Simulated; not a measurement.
# FeAs, PBE: a self-consistent calculation at fixed positions

Program: an electronic-structure code (development build), plane waves with its own PAW datasets. The cell is a known structure type with other elements put in, then strained and with its atoms displaced. It was generated, and needn't be a real material.

## Input

Lengths are in Å, energies in eV and positions fractional. Keys for the starting density, mixing and convergence are left out.

```yaml
crystal:
  lattice:
    - [0.029042, 2.543451, 2.564727]
    - [2.575223, 0.027521, 2.566249]
    - [2.513584, 2.483334, 0.08916]
  atoms:
    - { symbol: Fe, position: [0.003406, 0.020997, 0.011733] }
    - { symbol: As, position: [0.564986, 0.515818, 0.4018] }
kpoints:
  mp_grid: { grid: [6, 6, 6], shift: [0.5, 0.0, 0.0] }
magnetization:
  spin_polarized: false
scf:
  occupations: { method: fermi_dirac }
  lower_state_search: "off"
hamiltonian:
  pseudopotentials: { kind: paw }
  xc: pbe
basis:
  ecutwfc: 420
```

## Result

- Free energy: -9335.8113 eV per cell, -4667.9057 eV per atom (its zero depends on the PAW datasets)
- Energy extrapolated to zero smearing: -9335.7531 eV per cell
- Valence electrons: 31
- k-points at the start of the run: 108
- Spin: not polarised

Electrons near each atom are the smooth valence density's integral over a sphere (radii in Å: Fe 1.40, As 1.40). The spheres may overlap, only waves up to 11 Å⁻¹ are summed, and the values aren't ionic charges.

| Atom | Electrons |
|---|---|
| Fe 1 | 15.77 |
| As 2 | 14.25 |

Long-wave Fourier components of the smooth valence density, as its integral over the cell times exp(-iG·r), in electrons:

| h k l | d, Å | Re | Im |
|---|---|---|---|
| 1 1 1 | 2.961 | 1.18 | -3.70 |
| 0 1 0 | 2.918 | 1.38 | -0.52 |
| 1 0 0 | 2.917 | 2.24 | 3.73 |
| 0 0 1 | 2.825 | 3.19 | -6.50 |
| 0 1 1 | 2.529 | 17.7 | 2.23 |
| 1 1 0 | 2.518 | 17.8 | -5.82 |
| 1 0 1 | 2.498 | 18.6 | 0.83 |
| 1 2 1 | 1.818 | 13.5 | -2.61 |
| 2 1 1 | 1.806 | 13.4 | -3.74 |
| 1 -1 0 | 1.790 | 13.5 | -1.09 |
| 1 1 2 | 1.765 | 11.7 | 1.94 |
| 1 0 -1 | 1.753 | 10.5 | -4.90 |
| 0 1 -1 | 1.743 | 11.9 | -4.47 |
| 2 2 1 | 1.547 | 0.86 | -0.35 |

This state isn't known to be the ground state.
